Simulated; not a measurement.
# RuN2C2S2, LDA with spin-orbit coupling: a self-consistent calculation at fixed positions

Program: an electronic-structure code (development build), plane waves with its own PAW datasets. The cell is a known structure type with other elements put in, then strained and with its atoms displaced. It was generated, and needn't be a real material.

## Input

Lengths are in Å, energies in eV and positions fractional. Keys for the starting density, mixing and convergence are left out.

```yaml
crystal:
  lattice:
    - [-0.001144, 3.506776, 0.000603]
    - [5.090295, -1.755049, 0.00167]
    - [1.794025, -0.001565, -5.712868]
  atoms:
    - { symbol: Ru, position: [0.99087, 0.992297, 0.004407], spin: 2, spin_axis: [0.29961, -0.00026, -0.95406] }
    - { symbol: "N", position: [0.869615, 0.732391, 0.827097] }
    - { symbol: "N", position: [0.134176, 0.267655, 0.168004] }
    - { symbol: C, position: [0.761853, 0.52155, 0.795307] }
    - { symbol: C, position: [0.238323, 0.472245, 0.207108] }
    - { symbol: S, position: [0.613743, 0.236318, 0.748197] }
    - { symbol: S, position: [0.386063, 0.755042, 0.24633] }
kpoints:
  mp_grid: { grid: [6, 4, 3], shift: [0.5, 0.0, 0.5] }
magnetization:
  noncollinear: true
  spin_orbit: true
scf:
  occupations: { method: fermi_dirac }
hamiltonian:
  pseudopotentials: { kind: paw_fr }
  xc: lda
basis:
  ecutwfc: 420
```

## Result

- Free energy: -8730.4557 eV per cell, -1247.2080 eV per atom (its zero depends on the PAW datasets)
- Energy extrapolated to zero smearing: -8730.4541 eV per cell
- Valence electrons: 46
- k-points at the start of the run: 72
- Spin: spinor wavefunctions, with every site's spin moment under 0.01 μB

Electrons near each atom are the smooth valence density's integral over a sphere (radii in Å: Ru 1.40, N 1.02, C 1.06, S 1.32). The spheres may overlap, only waves up to 11 Å⁻¹ are summed, and the values aren't ionic charges.

| Atom | Electrons |
|---|---|
| Ru 1 | 15.80 |
| N 2 | 5.49 |
| N 3 | 5.52 |
| C 4 | 5.12 |
| C 5 | 5.23 |
| S 6 | 5.94 |
| S 7 | 6.08 |

Long-wave Fourier components of the smooth valence density, as its integral over the cell times exp(-iG·r), in electrons:

| h k l | d, Å | Re | Im |
|---|---|---|---|
| 0 0 1 | 5.714 | 19.9 | -0.34 |
| 0 1 0 | 4.856 | 6.31 | 0.53 |
| 0 1 1 | 4.408 | 10.3 | 0.47 |
| 1 -1 0 | 3.299 | 11.5 | 0.16 |
| 1 0 0 | 3.298 | 11.2 | 0.53 |
| 0 1 -1 | 3.251 | 9.66 | 0.62 |
| 1 -1 -1 | 2.992 | -0.57 | 0.63 |
| 1 0 1 | 2.990 | -0.17 | 0.26 |
| 0 1 2 | 2.865 | 7.36 | -0.20 |
| 0 0 2 | 2.857 | -2.46 | -0.73 |
| 1 0 -1 | 2.739 | 21.6 | 0.57 |
| 1 -1 1 | 2.739 | 21.9 | -0.28 |
| 0 2 1 | 2.523 | 9.04 | 0.61 |
| 0 2 0 | 2.428 | 2.21 | 0.69 |

This state isn't known to be the ground state.
